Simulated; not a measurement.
# Te2Re2O8, PBEsol: a self-consistent calculation at fixed positions

Program: an electronic-structure code (development build), plane waves with its own PAW datasets. The cell is a known structure type with other elements put in, at an estimated volume. It was generated, and needn't be a real material.

## Input

Lengths are in Å, energies in eV and positions fractional. Keys for the starting density, mixing and convergence are left out.

```yaml
crystal:
  lattice:
    - [0.0, 5.63190676, 0.0]
    - [5.63190676, 0.0, 0.0]
    - [2.81595389, 2.81595389, -6.27291673]
  atoms:
    - { symbol: Te, position: [0.115, 0.365, 0.27] }
    - { symbol: Te, position: [0.865, 0.615, 0.77] }
    - { symbol: Re, position: [0.375, 0.125, 0.75] }
    - { symbol: Re, position: [0.625, 0.875, 0.25] }
    - { symbol: O, position: [0.4182, 0.2687, 0.906] }
    - { symbol: O, position: [0.7687, 0.6758, 0.406] }
    - { symbol: O, position: [0.1758, 0.8253, 0.906] }
    - { symbol: O, position: [0.3253, 0.9182, 0.406] }
    - { symbol: O, position: [0.5818, 0.7313, 0.094] }
    - { symbol: O, position: [0.2313, 0.3242, 0.594] }
    - { symbol: O, position: [0.8242, 0.1747, 0.094] }
    - { symbol: O, position: [0.6747, 0.0818, 0.594] }
kpoints:
  mp_grid: { grid: [4, 4, 3], shift: [0.0, 0.0, 0.5] }
magnetization:
  spin_polarized: false
scf:
  occupations: { method: fermi_dirac }
  lower_state_search: "off"
hamiltonian:
  pseudopotentials: { kind: paw }
  xc: pbesol
basis:
  ecutwfc: 420
```

## Result

- Free energy: -39754.5866 eV per cell, -3312.8822 eV per atom (its zero depends on the PAW datasets)
- Energy extrapolated to zero smearing: -39754.4170 eV per cell
- Valence electrons: 110
- k-points at the start of the run: 26
- Spin: not polarised

Electrons near each atom are the smooth valence density's integral over a sphere (radii in Å: Te 1.40, Re 1.40, O 0.95). The spheres may overlap, only waves up to 11 Å⁻¹ are summed, and the values aren't ionic charges.

| Atom | Electrons |
|---|---|
| Te 1 | 13.69 |
| Te 2 | 13.69 |
| Re 3 | 15.79 |
| Re 4 | 15.79 |
| O 5 | 5.71 |
| O 6 | 5.71 |
| O 7 | 5.71 |
| O 8 | 5.71 |
| O 9 | 5.72 |
| O 10 | 5.72 |
| O 11 | 5.72 |
| O 12 | 5.72 |

Long-wave Fourier components of the smooth valence density, as its integral over the cell times exp(-iG·r), in electrons:

| h k l | d, Å | Re | Im |
|---|---|---|---|
| 0 1 1 | 5.138 | 6.57 | 1.11 |
| 1 0 0 | 5.138 | -6.57 | 1.11 |
| 0 1 0 | 5.138 | 6.57 | -1.11 |
| 1 0 1 | 5.138 | 6.57 | 1.11 |
| 1 1 0 | 3.362 | -40.5 | -2.53 |
| 1 1 2 | 3.362 | 40.5 | -2.53 |
| 1 -1 -1 | 3.362 | -40.5 | -2.53 |
| 1 -1 1 | 3.362 | 40.5 | -2.53 |
| 0 1 2 | 3.357 | -6.87 | -2.69 |
| 1 0 -1 | 3.357 | -6.87 | 2.69 |
| 0 1 -1 | 3.357 | -6.87 | 2.69 |
| 1 0 2 | 3.357 | 6.87 | 2.69 |
| 0 0 2 | 3.136 | -21.8 | 4.80 |
| 0 2 1 | 2.816 | 17.5 | 0.00 |

This state isn't known to be the ground state.
